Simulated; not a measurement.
# Tl3Mg3Y3, PBE: a self-consistent calculation at fixed positions

Program: an electronic-structure code (development build), plane waves with its own PAW datasets. The cell is a crystal's, with a point defect. It was generated, and needn't be a real material.

## Input

Lengths are in Å, energies in eV and positions fractional. Keys for the starting density, mixing and convergence are left out.

```yaml
crystal:
  lattice:
    - [4.054856, 6.994331, -0.171257]
    - [-3.696024, 6.787159, -0.245151]
    - [0.045276, -0.147307, 4.284723]
  atoms:
    - { symbol: Tl, position: [0.344245, 0.301842, 0.555321] }
    - { symbol: Mg, position: [0.64444, 0.689262, 0.48856] }
    - { symbol: "Y", position: [0.555647, 0.484166, 0.016663] }
    - { symbol: "Y", position: [0.41021, 0.030925, 0.957125] }
    - { symbol: "Y", position: [0.003683, 0.56008, 0.945164] }
    - { symbol: Tl, position: [0.995308, 0.030485, 0.023464] }
    - { symbol: Mg, position: [0.204471, 0.803592, 0.484279] }
    - { symbol: Tl, position: [0.785594, 0.002721, 0.578818] }
    - { symbol: Mg, position: [0.014196, 0.261679, 0.492619] }
kpoints:
  mp_grid: { grid: [3, 3, 4], shift: [0.5, 0.5, 0.5] }
magnetization:
  spin_polarized: false
scf:
  occupations: { method: fermi_dirac }
  lower_state_search: "off"
hamiltonian:
  pseudopotentials: { kind: paw }
  xc: pbe
basis:
  ecutwfc: 420
```

## Result

- Free energy: -51648.7541 eV per cell, -5738.7505 eV per atom (its zero depends on the PAW datasets)
- Energy extrapolated to zero smearing: -51648.6692 eV per cell
- Valence electrons: 102
- k-points at the start of the run: 18
- Spin: not polarised

Electrons near each atom are the smooth valence density's integral over a sphere (radii in Å: Tl 1.40, Mg 1.40, Y 1.40). The spheres may overlap, only waves up to 11 Å⁻¹ are summed, and the values aren't ionic charges.

| Atom | Electrons |
|---|---|
| Tl 1 | 11.58 |
| Mg 2 | 9.08 |
| Y 3 | 8.80 |
| Y 4 | 8.95 |
| Y 5 | 8.83 |
| Tl 6 | 11.61 |
| Mg 7 | 9.03 |
| Tl 8 | 11.46 |
| Mg 9 | 9.10 |

Long-wave Fourier components of the smooth valence density, as the integral over the cell of the density times exp(-iG·r), in electrons:

| h k l | d, Å | Re | Im |
|---|---|---|---|
| 1 0 0 | 6.906 | 6.29 | -2.40 |
| 1 1 0 | 6.872 | 1.82 | -1.29 |
| 0 1 0 | 6.595 | 8.96 | -4.31 |
| 0 0 1 | 4.277 | -11.2 | 8.13 |
| 2 1 0 | 4.039 | 9.87 | 1.29 |
| 1 -1 0 | 3.871 | 15.0 | 3.79 |
| 1 2 0 | 3.853 | 13.5 | 11.3 |
| 1 1 -1 | 3.743 | 11.2 | 5.13 |
| 0 1 -1 | 3.675 | -4.58 | -2.43 |
| 1 0 -1 | 3.657 | 1.31 | 1.16 |
| 1 0 1 | 3.616 | 0.12 | -0.55 |
| 1 1 1 | 3.530 | -4.07 | -7.70 |
| 0 1 1 | 3.509 | 1.31 | 1.59 |
| 2 0 0 | 3.453 | 10.1 | -0.09 |

This state isn't known to be the ground state.
